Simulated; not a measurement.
# Zn2P2Yb, HSE06: a self-consistent calculation at fixed positions

Program: an electronic-structure code (development build), plane waves with its own PAW datasets. The cell matches entry 8103564 of the Crystallography Open Database, at 1.025 times its volume per atom.

## Input

Lengths are in Å, energies in eV and positions fractional. Keys for the starting density, mixing and convergence are left out.

```yaml
crystal:
  lattice:
    - [4.06777385, 0.0, 0.0]
    - [-2.03388692, 3.52279296, 0.0]
    - [0.0, 0.0, 6.7987774]
  atoms:
    - { symbol: Zn, position: [0.3333, 0.6667, 0.634] }
    - { symbol: Zn, position: [0.6667, 0.3333, 0.366] }
    - { symbol: P, position: [0.3333, 0.6667, 0.2589] }
    - { symbol: P, position: [0.6667, 0.3333, 0.7411] }
    - { symbol: Yb, position: [0.0, 0.0, 0.0], spin: 1.0 }
kpoints:
  mp_grid: { grid: [3, 3, 2], shift: [0, 0, 0] }
magnetization:
  spin_polarized: true
scf:
  occupations: { method: fermi_dirac }
hamiltonian:
  pseudopotentials: { kind: paw }
  xc: hse06
basis:
  ecutwfc: 420
```

## Result

The hybrid ran on the mesh above. Its free energy and density were then corrected to a 5×5×3 mesh, by adding the change that a PBE run showed between the two meshes.

- Free energy: -21948.0242 eV per cell, -4389.6048 eV per atom (its zero depends on the PAW datasets)
- Valence electrons: 58
- k-points at the start of the run: 8
- Spin: collinear, with every site's spin moment under 0.01 μB

Electrons near each atom are the smooth valence density's integral over a sphere (radii in Å: Zn 1.40, P 1.39, Yb 1.40). The spheres may overlap, only waves up to 11 Å⁻¹ are summed, and the values aren't ionic charges.

| Atom | Electrons |
|---|---|
| Zn 1 | 11.29 |
| Zn 2 | 11.29 |
| P 3 | 4.67 |
| P 4 | 4.67 |
| Yb 5 | 22.09 |

Long-wave Fourier components of the smooth valence density, as its integral over the cell times exp(-iG·r), in electrons:

| h k l | d, Å | Re | Im |
|---|---|---|---|
| 0 0 1 | 6.799 | 6.78 | 0.00 |
| 1 -1 0 | 3.523 | 6.38 | 0.00 |
| 0 1 0 | 3.523 | 6.39 | 0.00 |
| 1 0 0 | 3.523 | 6.39 | 0.00 |
| 0 0 2 | 3.399 | 11.0 | 0.00 |
| 1 -1 1 | 3.128 | 15.1 | 0.00 |
| 1 -1 -1 | 3.128 | 30.5 | 0.00 |
| 0 1 1 | 3.128 | 15.1 | 0.00 |
| 0 1 -1 | 3.128 | 30.5 | 0.00 |
| 1 0 1 | 3.128 | 30.5 | 0.00 |
| 1 0 -1 | 3.128 | 15.1 | 0.00 |
| 1 -1 2 | 2.446 | 29.0 | 0.00 |
| 1 -1 -2 | 2.446 | 3.64 | 0.00 |
| 0 1 2 | 2.446 | 29.0 | 0.00 |

This state isn't known to be the ground state.
